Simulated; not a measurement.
# Ru2Sn8Mg2, PBE: a self-consistent calculation at fixed positions

Program: an electronic-structure code (development build), plane waves with its own PAW datasets. The cell is strained, with displaced atoms. It was generated, and needn't be a real material.

## Input

Lengths are in Å, energies in eV and positions fractional. Keys for the starting density, mixing and convergence are left out.

```yaml
crystal:
  lattice:
    - [0.057792, 6.952591, 0.101083]
    - [6.801883, 0.057792, -0.039961]
    - [3.462949, 3.421435, -5.855203]
  atoms:
    - { symbol: Ru, position: [0.298431, 0.265888, 0.50026] }
    - { symbol: Ru, position: [0.716128, 0.729171, 0.544735] }
    - { symbol: Sn, position: [0.703385, 0.533042, 0.302429] }
    - { symbol: Sn, position: [0.493994, 0.982932, 0.277468] }
    - { symbol: Sn, position: [0.987608, 0.205219, 0.263875] }
    - { symbol: Sn, position: [0.210407, 0.696798, 0.293699] }
    - { symbol: Sn, position: [0.771804, 0.268507, 0.755437] }
    - { symbol: Sn, position: [0.977856, 0.773386, 0.722831] }
    - { symbol: Sn, position: [0.505585, 0.967794, 0.705361] }
    - { symbol: Sn, position: [0.29225, 0.50288, 0.688737] }
    - { symbol: Mg, position: [0.011652, 0.990072, 0.03501] }
    - { symbol: Mg, position: [0.519081, 0.519087, 0.991355] }
kpoints:
  mp_grid: { grid: [3, 3, 3], shift: [0.0, 0.5, 0.0] }
magnetization:
  spin_polarized: false
scf:
  occupations: { method: fermi_dirac }
  lower_state_search: "off"
hamiltonian:
  pseudopotentials: { kind: paw }
  xc: pbe
basis:
  ecutwfc: 420
```

## Result

- Free energy: -63798.7404 eV per cell, -5316.5617 eV per atom (its zero depends on the PAW datasets)
- Energy extrapolated to zero smearing: -63798.6693 eV per cell
- Valence electrons: 164
- k-points at the start of the run: 14
- Spin: not polarised

Electrons near each atom are the smooth valence density's integral over a sphere (radii in Å: Ru 1.40, Sn 1.40, Mg 1.40). The spheres may overlap, only waves up to 11 Å⁻¹ are summed, and the values aren't ionic charges.

| Atom | Electrons |
|---|---|
| Ru 1 | 15.04 |
| Ru 2 | 15.21 |
| Sn 3 | 12.31 |
| Sn 4 | 12.28 |
| Sn 5 | 12.20 |
| Sn 6 | 12.31 |
| Sn 7 | 12.18 |
| Sn 8 | 12.23 |
| Sn 9 | 12.34 |
| Sn 10 | 12.38 |
| Mg 11 | 8.93 |
| Mg 12 | 9.00 |

Long-wave Fourier components of the smooth valence density, as its integral over the cell times exp(-iG·r), in electrons:

| h k l | d, Å | Re | Im |
|---|---|---|---|
| 1 0 0 | 6.061 | -9.32 | 3.45 |
| 0 1 1 | 5.919 | 3.34 | -6.53 |
| 1 0 1 | 5.910 | 3.74 | 0.39 |
| 0 0 1 | 5.884 | -29.4 | 2.24 |
| 0 1 0 | 5.858 | -3.46 | 7.58 |
| 1 1 1 | 4.903 | 9.97 | -9.97 |
| 1 -1 0 | 4.820 | 12.2 | 3.02 |
| 1 1 0 | 3.789 | -0.93 | -1.11 |
| 1 -1 -1 | 3.782 | -4.05 | -1.19 |
| 1 1 2 | 3.745 | 1.76 | 9.82 |
| 1 -1 1 | 3.678 | -3.09 | 0.03 |
| 2 0 1 | 3.475 | 19.7 | -9.85 |
| 1 0 -1 | 3.459 | 13.8 | 6.72 |
| 0 1 2 | 3.415 | 0.55 | -8.30 |

This state isn't known to be the ground state.
